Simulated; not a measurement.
# Ba2As2S6, PBE: a self-consistent calculation at fixed positions

Program: an electronic-structure code (development build), plane waves with its own PAW datasets. The cell is a known structure type with other elements put in, at an estimated volume. It was generated, and needn't be a real material.

## Input

Lengths are in Å, energies in eV and positions fractional. Keys for the starting density, mixing and convergence are left out.

```yaml
crystal:
  lattice:
    - [6.814529, 0.0, 0.0]
    - [-3.407265, 5.901557, 0.0]
    - [0.0, 0.0, 5.698406]
  atoms:
    - { symbol: Ba, position: [0.3333, 0.6667, 0.75] }
    - { symbol: Ba, position: [0.6666, 0.3333, 0.25] }
    - { symbol: As, position: [0.0, 0.0, 0.0] }
    - { symbol: As, position: [0.0, 0.0, 0.5] }
    - { symbol: S, position: [0.16531, 0.33062, 0.25] }
    - { symbol: S, position: [0.83469, 0.16531, 0.75] }
    - { symbol: S, position: [0.66938, 0.83469, 0.25] }
    - { symbol: S, position: [0.83469, 0.66938, 0.75] }
    - { symbol: S, position: [0.16531, 0.83469, 0.25] }
    - { symbol: S, position: [0.33062, 0.16531, 0.75] }
kpoints:
  mp_grid: { grid: [3, 3, 3], shift: [0.0, 0.0, 0.5] }
magnetization:
  spin_polarized: false
scf:
  occupations: { method: fermi_dirac }
  lower_state_search: "off"
hamiltonian:
  pseudopotentials: { kind: paw }
  xc: pbe
basis:
  ecutwfc: 420
```

## Result

- Free energy: -27032.1478 eV per cell, -2703.2148 eV per atom (its zero depends on the PAW datasets)
- Energy extrapolated to zero smearing: -27032.1046 eV per cell
- Valence electrons: 86
- k-points at the start of the run: 8
- Spin: not polarised

Electrons near each atom are the smooth valence density's integral over a sphere (radii in Å: Ba 1.40, As 1.40, S 1.32). The spheres may overlap, only waves up to 11 Å⁻¹ are summed, and the values aren't ionic charges.

| Atom | Electrons |
|---|---|
| Ba 1 | 7.31 |
| Ba 2 | 7.31 |
| As 3 | 14.24 |
| As 4 | 14.24 |
| S 5 | 5.35 |
| S 6 | 5.35 |
| S 7 | 5.35 |
| S 8 | 5.35 |
| S 9 | 5.35 |
| S 10 | 5.35 |

Long-wave Fourier components of the smooth valence density, as its integral over the cell times exp(-iG·r), in electrons:

| h k l | d, Å | Re | Im |
|---|---|---|---|
| 0 1 0 | 5.902 | 24.3 | 0.00 |
| 1 0 0 | 5.902 | 24.3 | 0.00 |
| 1 -1 0 | 5.902 | 24.3 | 0.00 |
| 0 1 1 | 4.099 | -2.58 | 0.00 |
| 0 1 -1 | 4.099 | 2.58 | 0.00 |
| 1 0 1 | 4.099 | 2.57 | 0.00 |
| 1 0 -1 | 4.099 | -2.57 | 0.00 |
| 1 -1 1 | 4.099 | -2.57 | 0.00 |
| 1 -1 -1 | 4.099 | 2.57 | 0.00 |
| 1 1 0 | 3.407 | 23.1 | 0.00 |
| 1 -2 0 | 3.407 | 23.1 | 0.00 |
| 2 -1 0 | 3.407 | 23.1 | 0.01 |
| 0 2 0 | 2.951 | 8.75 | 0.00 |
| 2 0 0 | 2.951 | 8.75 | 0.00 |

This state isn't known to be the ground state.
